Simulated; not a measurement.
# S2CuSc, a composed functional: a self-consistent calculation at fixed positions

Program: an electronic-structure code (development build), plane waves with its own PAW datasets. The cell matches entry 1527295 of the Crystallography Open Database, at 1.004 times its volume per atom.

## Input

Lengths are in Å, energies in eV and positions fractional. Keys for the starting density, mixing and convergence are left out.

```yaml
crystal:
  lattice:
    - [3.73783002, 0.0, 0.0]
    - [-1.86891501, 3.23705311, 0.0]
    - [0.0, 0.0, 6.10539937]
  atoms:
    - { symbol: S, position: [0.3333, 0.6667, 0.776] }
    - { symbol: S, position: [0.6667, 0.3333, 0.2542] }
    - { symbol: Cu, position: [0.3333, 0.6667, 0.4126], spin: 1.0 }
    - { symbol: Sc, position: [0.0, 0.0, 0.0] }
kpoints:
  mp_grid: { grid: [3, 3, 2], shift: [0, 0, 0] }
magnetization:
  spin_polarized: true
scf:
  occupations: { method: fermi_dirac }
hamiltonian:
  pseudopotentials: { kind: paw }
  xc: { preset: r2scan0, exx: 0.348 }
basis:
  ecutwfc: 500
```

## Result

The hybrid ran on the mesh above. Its free energy and density were then corrected to a 6×6×3 mesh, by adding the change that an r2SCAN run showed between the two meshes.

- Free energy: -10585.3807 eV per cell, -2646.3452 eV per atom (its zero depends on the PAW datasets)
- Valence electrons: 42
- k-points at the start of the run: 8
- Spin: collinear, with every site's spin moment under 0.01 μB

Electrons near each atom are the smooth valence density's integral over a sphere (radii in Å: S 1.32, Cu 1.40, Sc 1.40). The spheres may overlap, only waves up to 11 Å⁻¹ are summed, and the values aren't ionic charges.

| Atom | Electrons |
|---|---|
| S 1 | 5.54 |
| S 2 | 5.55 |
| Cu 3 | 18.77 |
| Sc 4 | 9.41 |

Long-wave Fourier components of the smooth valence density, as its integral over the cell times exp(-iG·r), in electrons:

| h k l | d, Å | Re | Im |
|---|---|---|---|
| 0 0 1 | 6.105 | -5.21 | -9.21 |
| 1 -1 0 | 3.237 | -4.04 | 13.1 |
| 0 1 0 | 3.237 | -4.03 | 13.1 |
| 1 0 0 | 3.237 | -4.03 | -13.1 |
| 0 0 2 | 3.053 | 7.69 | 14.2 |
| 1 -1 1 | 2.860 | 14.1 | -6.41 |
| 1 -1 -1 | 2.860 | 9.56 | -13.9 |
| 0 1 1 | 2.860 | 14.1 | -6.42 |
| 0 1 -1 | 2.860 | 9.55 | -13.9 |
| 1 0 1 | 2.860 | 9.55 | 13.9 |
| 1 0 -1 | 2.860 | 14.1 | 6.42 |
| 1 -1 2 | 2.221 | -7.02 | -0.81 |
| 1 -1 -2 | 2.221 | 13.0 | 10.7 |
| 0 1 2 | 2.221 | -7.02 | -0.80 |

This state isn't known to be the ground state.
